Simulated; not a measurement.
# TeK2Cl6, a composed functional: a self-consistent calculation at fixed positions

Program: an electronic-structure code (development build), plane waves with its own PAW datasets. The cell is strained, with displaced atoms. It was generated, and needn't be a real material.

## Input

Lengths are in Å, energies in eV and positions fractional. Keys for the starting density, mixing and convergence are left out.

```yaml
crystal:
  lattice:
    - [-0.123354, 7.472955, -0.160949]
    - [7.169968, -0.123354, -0.166979]
    - [3.64138, 3.788609, -5.248025]
  atoms:
    - { symbol: Te, position: [0.99774, 0.006788, 0.002318] }
    - { symbol: K, position: [0.242399, 0.749623, 0.514017] }
    - { symbol: K, position: [0.744013, 0.214903, 0.508691] }
    - { symbol: Cl, position: [0.219188, 0.187005, 0.538758] }
    - { symbol: Cl, position: [0.777346, 0.722091, 0.493193] }
    - { symbol: Cl, position: [0.259893, 0.29599, 0.017569] }
    - { symbol: Cl, position: [0.265693, 0.737256, 0.019982] }
    - { symbol: Cl, position: [0.704677, 0.754038, 0.019385] }
    - { symbol: Cl, position: [0.779207, 0.270431, 0.990247] }
kpoints:
  mp_grid: { grid: [3, 3, 4], shift: [0.5, 0.5, 0.0] }
magnetization:
  spin_polarized: false
scf:
  occupations: { method: fermi_dirac }
  lower_state_search: "off"
hamiltonian:
  pseudopotentials: { kind: paw }
  xc:
    exchange: { pbe: { weight: 1.0, kappa: 0.504, mu: 0.1348 } }
    correlation: pbe
basis:
  ecutwfc: 420
```

## Result

- Free energy: -16289.6260 eV per cell, -1809.9584 eV per atom (its zero depends on the PAW datasets)
- Energy extrapolated to zero smearing: -16289.6259 eV per cell
- Valence electrons: 76
- k-points at the start of the run: 19
- Spin: not polarised

Electrons near each atom are the smooth valence density's integral over a sphere (radii in Å: Te 1.40, K 1.40, Cl 1.28). The spheres may overlap, only waves up to 11 Å⁻¹ are summed, and the values aren't ionic charges.

| Atom | Electrons |
|---|---|
| Te 1 | 13.78 |
| K 2 | 7.77 |
| K 3 | 7.77 |
| Cl 4 | 6.20 |
| Cl 5 | 6.16 |
| Cl 6 | 6.08 |
| Cl 7 | 6.10 |
| Cl 8 | 6.10 |
| Cl 9 | 6.14 |

Long-wave Fourier components of the smooth valence density, as its integral over the cell times exp(-iG·r), in electrons:

| h k l | d, Å | Re | Im |
|---|---|---|---|
| 1 0 1 | 6.147 | 10.6 | -0.03 |
| 0 1 1 | 5.987 | 10.3 | -0.35 |
| 1 0 0 | 5.888 | 14.0 | -0.17 |
| 0 1 0 | 5.725 | 13.3 | 0.33 |
| 1 -1 0 | 5.261 | 9.28 | 2.96 |
| 1 1 1 | 5.079 | 9.89 | -0.01 |
| 0 0 1 | 5.076 | 9.95 | 0.25 |
| 2 0 1 | 3.732 | 14.2 | 1.50 |
| 1 1 2 | 3.712 | 13.8 | -0.99 |
| 1 -1 -1 | 3.659 | 13.0 | 6.34 |
| 1 -1 1 | 3.647 | 13.9 | 4.67 |
| 0 2 1 | 3.580 | 12.9 | 8.78 |
| 1 1 0 | 3.480 | 13.9 | -1.92 |
| 2 -1 1 | 3.206 | 9.29 | 0.12 |

This state isn't known to be the ground state.
